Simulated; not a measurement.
# Sr2O10NH3Tl2Al2, PBE: a self-consistent calculation at fixed positions

Program: an electronic-structure code (development build), plane waves with its own PAW datasets. The cell is a stack of two films. It was generated, and needn't be a real material.

## Input

Lengths are in Å, energies in eV and positions fractional. Keys for the starting density, mixing and convergence are left out.

```yaml
crystal:
  lattice:
    - [5.973633, 0.043707, -0.025952]
    - [2.857511, -5.102766, 0.011593]
    - [-0.036159, -0.039307, 8.318442]
  atoms:
    - { symbol: Sr, position: [0.943815, 0.170176, 0.120747] }
    - { symbol: Sr, position: [0.609792, 0.839255, 0.121962] }
    - { symbol: O, position: [0.445436, 0.51433, 0.118765] }
    - { symbol: O, position: [0.073439, 0.713268, 0.133398] }
    - { symbol: O, position: [0.259182, 0.318965, 0.124949] }
    - { symbol: "N", position: [0.274537, 0.492248, 0.133106] }
    - { symbol: O, position: [0.275915, 0.948079, 0.378227] }
    - { symbol: O, position: [0.833719, 0.496197, 0.373356] }
    - { symbol: O, position: [0.718834, 0.051714, 0.369921] }
    - { symbol: H, position: [0.272848, 0.809108, 0.366305] }
    - { symbol: H, position: [0.959593, 0.51466, 0.363285] }
    - { symbol: H, position: [0.564313, 0.208905, 0.365052] }
    - { symbol: O, position: [0.872898, 0.21086, 0.639011] }
    - { symbol: O, position: [0.722329, 0.536877, 0.85901] }
    - { symbol: O, position: [0.869225, 0.698173, 0.633752] }
    - { symbol: O, position: [0.371706, 0.718244, 0.652271] }
    - { symbol: Tl, position: [0.051315, 0.863256, 0.914735] }
    - { symbol: Tl, position: [0.374488, 0.215751, 0.811838] }
    - { symbol: Al, position: [0.04635, 0.868467, 0.587271] }
    - { symbol: Al, position: [0.691877, 0.55911, 0.694759] }
kpoints:
  mp_grid: { grid: [4, 4, 2], shift: [0.5, 0.0, 0.0] }
magnetization:
  spin_polarized: false
scf:
  occupations: { method: fermi_dirac }
  lower_state_search: "off"
hamiltonian:
  pseudopotentials: { kind: paw }
  xc: pbe
basis:
  ecutwfc: 420
```

## Result

- Free energy: -37144.3238 eV per cell, -1857.2162 eV per atom (its zero depends on the PAW datasets)
- Energy extrapolated to zero smearing: -37144.2631 eV per cell
- Valence electrons: 120
- k-points at the start of the run: 16
- Spin: not polarised

Electrons near each atom are the smooth valence density's integral over a sphere (radii in Å: Sr 1.40, O 0.95, N 1.02, H 0.66, Tl 1.40, Al 1.40). The spheres may overlap, only waves up to 11 Å⁻¹ are summed, and the values aren't ionic charges.

| Atom | Electrons |
|---|---|
| Sr 1 | 8.37 |
| Sr 2 | 8.11 |
| O 3 | 6.46 |
| O 4 | 6.18 |
| O 5 | 6.57 |
| N 6 | 8.34 |
| O 7 | 5.90 |
| O 8 | 5.88 |
| O 9 | 5.79 |
| H 10 | 1.54 |
| H 11 | 1.58 |
| H 12 | 1.15 |
| O 13 | 5.67 |
| O 14 | 5.89 |
| O 15 | 5.75 |
| O 16 | 5.77 |
| Tl 17 | 11.71 |
| Tl 18 | 11.13 |
| Al 19 | 3.35 |
| Al 20 | 6.48 |

Long-wave Fourier components of the smooth valence density, as its integral over the cell times exp(-iG·r), in electrons:

| h k l | d, Å | Re | Im |
|---|---|---|---|
| 0 0 1 | 8.318 | 17.9 | -3.73 |
| 1 0 0 | 5.233 | 7.17 | -1.27 |
| 0 1 0 | 5.123 | 0.68 | 6.47 |
| 1 1 0 | 5.087 | 5.30 | 1.74 |
| 1 0 -1 | 4.454 | 1.87 | -11.6 |
| 1 0 1 | 4.405 | -1.36 | -12.1 |
| 0 1 1 | 4.381 | -4.71 | -0.60 |
| 1 1 -1 | 4.345 | -0.51 | 10.6 |
| 0 1 -1 | 4.344 | -3.16 | -0.18 |
| 1 1 1 | 4.335 | 4.36 | 12.8 |
| 0 0 2 | 4.159 | -7.40 | -11.0 |
| 1 0 -2 | 3.275 | 12.6 | 2.75 |
| 0 1 2 | 3.244 | 7.91 | 17.6 |
| 1 0 2 | 3.237 | 1.50 | -0.15 |

This state isn't known to be the ground state.
